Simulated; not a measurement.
# Ge2Lu2Pd2, r2SCAN: a self-consistent calculation at fixed positions

Program: an electronic-structure code (development build), plane waves with its own PAW datasets. The cell is a known structure type with other elements put in, at an estimated volume. It was generated, and needn't be a real material.

## Input

Lengths are in Å, energies in eV and positions fractional. Keys for the starting density, mixing and convergence are left out.

```yaml
crystal:
  lattice:
    - [4.222982, 0.0, 0.0]
    - [-2.111491, 3.657213, 0.0]
    - [0.0, 0.0, 6.862695]
  atoms:
    - { symbol: Ge, position: [0.3333, 0.6667, 0.2886] }
    - { symbol: Ge, position: [0.6666, 0.3333, 0.7886] }
    - { symbol: Lu, position: [0.0, 0.0, 0.9941] }
    - { symbol: Lu, position: [0.0, 0.0, 0.4941] }
    - { symbol: Pd, position: [0.3333, 0.6667, 0.7] }
    - { symbol: Pd, position: [0.6666, 0.3333, 0.2] }
kpoints:
  mp_grid: { grid: [5, 5, 3], shift: [0.0, 0.0, 0.5] }
magnetization:
  spin_polarized: false
scf:
  occupations: { method: fermi_dirac }
  lower_state_search: "off"
hamiltonian:
  pseudopotentials: { kind: paw }
  xc: r2scan
basis:
  ecutwfc: 500
```

## Result

- Free energy: -52070.1160 eV per cell, -8678.3527 eV per atom (its zero depends on the PAW datasets)
- Energy extrapolated to zero smearing: -52070.0489 eV per cell
- Valence electrons: 114
- k-points at the start of the run: 24
- Spin: not polarised

Electrons near each atom are the smooth valence density's integral over a sphere (radii in Å: Ge 1.40, Lu 1.40, Pd 1.40). The spheres may overlap, only waves up to 11 Å⁻¹ are summed, and the values aren't ionic charges.

| Atom | Electrons |
|---|---|
| Ge 1 | 13.34 |
| Ge 2 | 13.34 |
| Lu 3 | 23.00 |
| Lu 4 | 23.00 |
| Pd 5 | 17.65 |
| Pd 6 | 17.65 |

Long-wave Fourier components of the smooth valence density, as its integral over the cell times exp(-iG·r), in electrons:

| h k l | d, Å | Re | Im |
|---|---|---|---|
| 0 1 0 | 3.657 | 13.9 | 0.00 |
| 1 0 0 | 3.657 | 13.9 | -0.01 |
| 1 -1 0 | 3.657 | 13.9 | -0.01 |
| 0 0 2 | 3.431 | -2.38 | -2.60 |
| 0 1 1 | 3.228 | -3.32 | -10.8 |
| 0 1 -1 | 3.228 | 3.32 | -10.8 |
| 1 0 1 | 3.228 | 3.31 | 10.8 |
| 1 0 -1 | 3.228 | -3.32 | 10.8 |
| 1 -1 1 | 3.228 | -3.31 | -10.8 |
| 1 -1 -1 | 3.228 | 3.32 | -10.8 |
| 0 1 2 | 2.502 | 46.0 | 3.99 |
| 0 1 -2 | 2.502 | 46.0 | -3.99 |
| 1 0 2 | 2.502 | 46.0 | 3.99 |
| 1 0 -2 | 2.502 | 46.0 | -3.98 |

This state isn't known to be the ground state.
